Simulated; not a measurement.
# Cd5SmRh, PBE: a self-consistent calculation at fixed positions

Program: an electronic-structure code (development build), plane waves with its own PAW datasets. The cell is a known structure type with other elements put in, then strained and with its atoms displaced. It was generated, and needn't be a real material.

## Input

Lengths are in Å, energies in eV and positions fractional. Keys for the starting density, mixing and convergence are left out.

```yaml
crystal:
  lattice:
    - [4.717868, -0.023204, -0.089677]
    - [-0.023204, 4.367258, 0.012327]
    - [-0.145233, 0.019964, 7.710181]
  atoms:
    - { symbol: Cd, position: [0.495306, 0.503933, 0.007809] }
    - { symbol: Sm, position: [0.963618, 0.033845, 0.960903] }
    - { symbol: Rh, position: [0.978186, 0.00787, 0.491659] }
    - { symbol: Cd, position: [0.58055, 0.040132, 0.348759] }
    - { symbol: Cd, position: [0.954353, 0.504749, 0.289616] }
    - { symbol: Cd, position: [0.482603, 0.967112, 0.692994] }
    - { symbol: Cd, position: [0.980986, 0.518456, 0.706126] }
kpoints:
  mp_grid: { grid: [4, 4, 3], shift: [0.5, 0.0, 0.0] }
magnetization:
  spin_polarized: false
scf:
  occupations: { method: fermi_dirac }
  lower_state_search: "off"
hamiltonian:
  pseudopotentials: { kind: paw }
  xc: pbe
basis:
  ecutwfc: 420
```

## Result

- Free energy: -55913.7374 eV per cell, -7987.6768 eV per atom (its zero depends on the PAW datasets)
- Energy extrapolated to zero smearing: -55913.2731 eV per cell
- Valence electrons: 133
- k-points at the start of the run: 24
- Spin: not polarised

Electrons near each atom are the smooth valence density's integral over a sphere (radii in Å: Cd 1.40, Sm 1.40, Rh 1.40). The spheres may overlap, only waves up to 11 Å⁻¹ are summed, and the values aren't ionic charges.

| Atom | Electrons |
|---|---|
| Cd 1 | 18.77 |
| Sm 2 | 13.75 |
| Rh 3 | 16.61 |
| Cd 4 | 19.21 |
| Cd 5 | 18.86 |
| Cd 6 | 18.83 |
| Cd 7 | 18.88 |

Long-wave Fourier components of the smooth valence density, as its integral over the cell times exp(-iG·r), in electrons:

| h k l | d, Å | Re | Im |
|---|---|---|---|
| 0 0 1 | 7.706 | -10.4 | 3.91 |
| 1 0 0 | 4.715 | 10.3 | 17.2 |
| 0 1 0 | 4.367 | 7.77 | -1.06 |
| 1 0 -1 | 4.091 | -22.8 | -4.97 |
| 1 0 1 | 3.956 | -3.05 | -5.64 |
| 0 0 2 | 3.853 | -5.99 | 8.67 |
| 0 1 1 | 3.808 | -30.9 | 4.17 |
| 0 1 -1 | 3.791 | -17.2 | -5.41 |
| 1 -1 0 | 3.220 | -21.2 | 4.06 |
| 1 1 0 | 3.188 | -16.6 | 2.90 |
| 1 0 -2 | 3.040 | 5.06 | -6.19 |
| 1 -1 -1 | 3.003 | 29.6 | 3.17 |
| 1 1 -1 | 2.969 | 19.7 | -0.34 |
| 1 -1 1 | 2.940 | 28.7 | 0.23 |

This state isn't known to be the ground state.
